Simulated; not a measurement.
# Ba2CuBrC2, PBE: a self-consistent calculation at fixed positions

Program: an electronic-structure code (development build), plane waves with its own PAW datasets. The cell is a known structure type with other elements put in, at an estimated volume. It was generated, and needn't be a real material.

## Input

Lengths are in Å, energies in eV and positions fractional. Keys for the starting density, mixing and convergence are left out.

```yaml
crystal:
  lattice:
    - [4.310644, 0.0, 0.0]
    - [-2.155322, 3.733133, 0.0]
    - [-2.155322, 1.244378, 9.87356]
  atoms:
    - { symbol: Ba, position: [0.7475, 0.2525, 0.2425] }
    - { symbol: Ba, position: [0.2525, 0.7475, 0.7575] }
    - { symbol: Cu, position: [0.5, 0.5, 0.5] }
    - { symbol: Br, position: [0.0, 0.0, 0.0] }
    - { symbol: C, position: [0.439, 0.561, 0.317] }
    - { symbol: C, position: [0.561, 0.439, 0.683] }
kpoints:
  mp_grid: { grid: [5, 5, 2], shift: [0.0, 0.0, 0.5] }
magnetization:
  spin_polarized: false
scf:
  occupations: { method: cold, width: 0.0183 }
  lower_state_search: "off"
hamiltonian:
  pseudopotentials: { kind: paw }
  xc: pbe
basis:
  ecutwfc: 420
```

## Result

- Free energy: -21806.9417 eV per cell, -3634.4903 eV per atom (its zero depends on the PAW datasets)
- Energy extrapolated to zero smearing: -21806.9419 eV per cell
- Valence electrons: 54
- k-points at the start of the run: 15
- Spin: not polarised

Electrons near each atom are the smooth valence density's integral over a sphere (radii in Å: Ba 1.40, Cu 1.40, Br 1.40, C 1.06). The spheres may overlap, only waves up to 11 Å⁻¹ are summed, and the values aren't ionic charges.

| Atom | Electrons |
|---|---|
| Ba 1 | 7.44 |
| Ba 2 | 7.44 |
| Cu 3 | 19.16 |
| Br 4 | 6.10 |
| C 5 | 3.63 |
| C 6 | 3.63 |

Long-wave Fourier components of the smooth valence density, as its integral over the cell times exp(-iG·r), in electrons:

| h k l | d, Å | Re | Im |
|---|---|---|---|
| 0 0 1 | 9.874 | -14.3 | 0.00 |
| 0 0 2 | 4.937 | 4.89 | 0.00 |
| 0 1 0 | 3.704 | -17.4 | 0.00 |
| 1 0 0 | 3.704 | -17.4 | 0.00 |
| 1 -1 -1 | 3.704 | -17.4 | 0.00 |
| 0 1 1 | 3.620 | 14.4 | 0.00 |
| 1 0 -1 | 3.620 | 14.4 | 0.00 |
| 1 -1 0 | 3.620 | 14.4 | 0.00 |
| 0 1 -1 | 3.333 | 26.9 | 0.00 |
| 1 -1 -2 | 3.333 | 26.9 | 0.00 |
| 1 0 1 | 3.333 | 26.9 | 0.00 |
| 0 0 3 | 3.291 | -7.99 | 0.00 |
| 0 1 2 | 3.158 | -10.4 | 0.00 |
| 1 0 -2 | 3.158 | -10.4 | 0.00 |

This state isn't known to be the ground state.
